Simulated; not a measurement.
# Si6Zr3Cu4, a composed functional: a self-consistent calculation at fixed positions

Program: an electronic-structure code (development build), plane waves with its own PAW datasets. The cell is strained, with displaced atoms. It was generated, and needn't be a real material.

## Input

Lengths are in Å, energies in eV and positions fractional. Keys for the starting density, mixing and convergence are left out.

```yaml
crystal:
  lattice:
    - [0.02465, 3.653407, 0.026042]
    - [3.732494, 0.02465, 0.014413]
    - [1.824162, 1.740717, -13.94726]
  atoms:
    - { symbol: Si, position: [0.854576, 0.846164, 0.291116] }
    - { symbol: Si, position: [0.151352, 0.191355, 0.718427] }
    - { symbol: Zr, position: [0.007112, 0.007083, 0.001186] }
    - { symbol: Si, position: [0.761424, 0.209108, 0.501797] }
    - { symbol: Si, position: [0.21596, 0.75383, 0.508681] }
    - { symbol: Si, position: [0.420727, 0.460669, 0.070365] }
    - { symbol: Si, position: [0.524342, 0.552719, 0.912881] }
    - { symbol: Cu, position: [0.566273, 0.104513, 0.817474] }
    - { symbol: Cu, position: [0.079424, 0.60703, 0.805114] }
    - { symbol: Cu, position: [0.37815, 0.938101, 0.197872] }
    - { symbol: Cu, position: [0.957894, 0.425168, 0.185578] }
    - { symbol: Zr, position: [0.359338, 0.368357, 0.358002] }
    - { symbol: Zr, position: [0.68301, 0.688238, 0.648228] }
kpoints:
  mp_grid: { grid: [5, 5, 2], shift: [0.0, 0.0, 0.0] }
magnetization:
  spin_polarized: false
scf:
  occupations: { method: fermi_dirac, width: 0.0107 }
  lower_state_search: "off"
hamiltonian:
  pseudopotentials: { kind: paw }
  xc:
    exchange: { pbe: { weight: 1.0, kappa: 1.049, mu: 0.1157 } }
    correlation: { pbe: { weight: 1.0, beta: 0.0579 } }
basis:
  ecutwfc: 420
```

## Result

- Free energy: -42411.3266 eV per cell, -3262.4097 eV per atom (its zero depends on the PAW datasets)
- Energy extrapolated to zero smearing: -42411.3258 eV per cell
- Valence electrons: 136
- k-points at the start of the run: 26
- Spin: not polarised

Electrons near each atom are the smooth valence density's integral over a sphere (radii in Å: Si 1.40, Zr 1.40, Cu 1.40). The spheres may overlap, only waves up to 11 Å⁻¹ are summed, and the values aren't ionic charges.

| Atom | Electrons |
|---|---|
| Si 1 | 3.83 |
| Si 2 | 4.01 |
| Zr 3 | 10.13 |
| Si 4 | 3.55 |
| Si 5 | 3.56 |
| Si 6 | 3.89 |
| Si 7 | 3.89 |
| Cu 8 | 19.27 |
| Cu 9 | 19.32 |
| Cu 10 | 19.07 |
| Cu 11 | 19.05 |
| Zr 12 | 10.25 |
| Zr 13 | 10.29 |

Long-wave Fourier components of the smooth valence density, as its integral over the cell times exp(-iG·r), in electrons:

| h k l | d, Å | Re | Im |
|---|---|---|---|
| 0 0 1 | 13.966 | 22.2 | 0.57 |
| 0 0 2 | 6.983 | -43.1 | 1.31 |
| 0 0 3 | 4.655 | -37.0 | 0.86 |
| 0 1 0 | 3.703 | -1.02 | 0.12 |
| 0 1 1 | 3.696 | -0.15 | -2.53 |
| 1 0 0 | 3.629 | 2.29 | -7.85 |
| 1 0 1 | 3.615 | -3.41 | -5.68 |
| 0 0 4 | 3.491 | 2.67 | -0.30 |
| 0 1 -1 | 3.473 | 16.4 | -2.45 |
| 0 1 2 | 3.455 | 14.3 | -1.21 |
| 1 0 -1 | 3.417 | 21.2 | -0.71 |
| 1 0 2 | 3.384 | 8.82 | -1.80 |
| 0 1 -2 | 3.114 | -2.81 | -2.38 |
| 0 1 3 | 3.092 | -5.14 | 9.82 |

This state isn't known to be the ground state.
